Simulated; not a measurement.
# YTe, PBE: a self-consistent calculation at fixed positions

Program: an electronic-structure code (development build), plane waves with its own PAW datasets. The cell matches entry 1539910 of the Crystallography Open Database, at 1.024 times its volume per atom.

## Input

Lengths are in Å, energies in eV and positions fractional. Keys for the starting density, mixing and convergence are left out.

```yaml
crystal:
  lattice:
    - [0.0, 3.064664, 3.064664]
    - [3.064664, 0.0, 3.064664]
    - [3.064664, 3.064664, 0.0]
  atoms:
    - { symbol: "Y", position: [0.5, 0.5, 0.5] }
    - { symbol: Te, position: [0.0, 0.0, 0.0] }
kpoints:
  mp_grid: { grid: [5, 5, 5], shift: [0.0, 0.0, 0.0] }
magnetization:
  spin_polarized: false
scf:
  occupations: { method: fermi_dirac }
  lower_state_search: "off"
hamiltonian:
  pseudopotentials: { kind: paw }
  xc: pbe
basis:
  ecutwfc: 420
```

## Result

- Free energy: -10831.3021 eV per cell, -5415.6511 eV per atom (its zero depends on the PAW datasets)
- Energy extrapolated to zero smearing: -10831.2806 eV per cell
- Valence electrons: 27
- k-points at the start of the run: 10
- Spin: not polarised

Electrons near each atom are the smooth valence density's integral over a sphere (radii in Å: Y 1.40, Te 1.40). The spheres may overlap, only waves up to 11 Å⁻¹ are summed, and the values aren't ionic charges.

| Atom | Electrons |
|---|---|
| Y 1 | 8.90 |
| Te 2 | 14.30 |

Long-wave Fourier components of the smooth valence density, as its integral over the cell times exp(-iG·r), in electrons:

| h k l | d, Å | Re | Im |
|---|---|---|---|
| 0 0 1 | 3.539 | 4.54 | 0.00 |
| 0 1 0 | 3.539 | 4.54 | 0.00 |
| 1 0 0 | 3.539 | 4.54 | 0.00 |
| 1 1 1 | 3.539 | 4.54 | 0.00 |
| 0 1 1 | 3.065 | 14.9 | 0.00 |
| 1 0 1 | 3.065 | 14.9 | 0.00 |
| 1 1 0 | 3.065 | 14.9 | 0.00 |
| 0 1 -1 | 2.167 | 9.95 | 0.00 |
| 1 0 -1 | 2.167 | 9.95 | 0.00 |
| 1 1 2 | 2.167 | 9.95 | 0.00 |
| 1 2 1 | 2.167 | 9.95 | 0.00 |
| 1 -1 0 | 2.167 | 9.95 | 0.00 |
| 2 1 1 | 2.167 | 9.95 | 0.00 |
| 0 1 2 | 1.848 | 2.90 | 0.00 |

This state isn't known to be the ground state.
